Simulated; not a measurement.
# PdAl2, PBE: a self-consistent calculation at fixed positions

Program: an electronic-structure code (development build), plane waves with its own PAW datasets. The cell is a known structure type with other elements put in, then strained and with its atoms displaced. It was generated, and needn't be a real material.

## Input

Lengths are in Å, energies in eV and positions fractional. Keys for the starting density, mixing and convergence are left out.

```yaml
crystal:
  lattice:
    - [-0.000353, 2.958118, 2.956885]
    - [2.953893, -0.000535, 2.957067]
    - [2.949845, 2.954252, 0.003513]
  atoms:
    - { symbol: Pd, position: [0.980711, 0.005521, 0.979371] }
    - { symbol: Al, position: [0.223666, 0.300367, 0.198972] }
    - { symbol: Al, position: [0.719938, 0.778605, 0.78291] }
kpoints:
  mp_grid: { grid: [5, 5, 5], shift: [0.0, 0.5, 0.5] }
magnetization:
  spin_polarized: false
scf:
  occupations: { method: fermi_dirac }
  lower_state_search: "off"
hamiltonian:
  pseudopotentials: { kind: paw }
  xc: pbe
basis:
  ecutwfc: 420
```

## Result

- Free energy: -8049.4084 eV per cell, -2683.1361 eV per atom (its zero depends on the PAW datasets)
- Energy extrapolated to zero smearing: -8049.3928 eV per cell
- Valence electrons: 24
- k-points at the start of the run: 63
- Spin: not polarised

Electrons near each atom are the smooth valence density's integral over a sphere (radii in Å: Pd 1.40, Al 1.40). The spheres may overlap, only waves up to 11 Å⁻¹ are summed, and the values aren't ionic charges.

| Atom | Electrons |
|---|---|
| Pd 1 | 17.68 |
| Al 2 | 2.25 |
| Al 3 | 2.28 |

Long-wave Fourier components of the smooth valence density, as its integral over the cell times exp(-iG·r), in electrons:

| h k l | d, Å | Re | Im |
|---|---|---|---|
| 0 1 0 | 3.413 | 12.6 | -0.38 |
| 1 0 0 | 3.413 | 12.7 | 1.53 |
| 1 1 1 | 3.413 | 12.1 | 2.78 |
| 0 0 1 | 3.407 | 13.1 | 1.68 |
| 1 0 1 | 2.956 | 10.3 | 2.66 |
| 1 1 0 | 2.955 | 10.6 | 1.09 |
| 0 1 1 | 2.952 | 10.6 | 1.29 |
| 2 1 1 | 2.091 | 7.13 | 2.54 |
| 1 -1 0 | 2.091 | 7.51 | 1.13 |
| 1 2 1 | 2.090 | 7.43 | 1.46 |
| 0 1 -1 | 2.089 | 7.54 | -1.22 |
| 1 1 2 | 2.087 | 7.15 | 2.63 |
| 1 0 -1 | 2.087 | 7.64 | -0.08 |
| 2 0 1 | 1.784 | 5.67 | 2.23 |

This state isn't known to be the ground state.
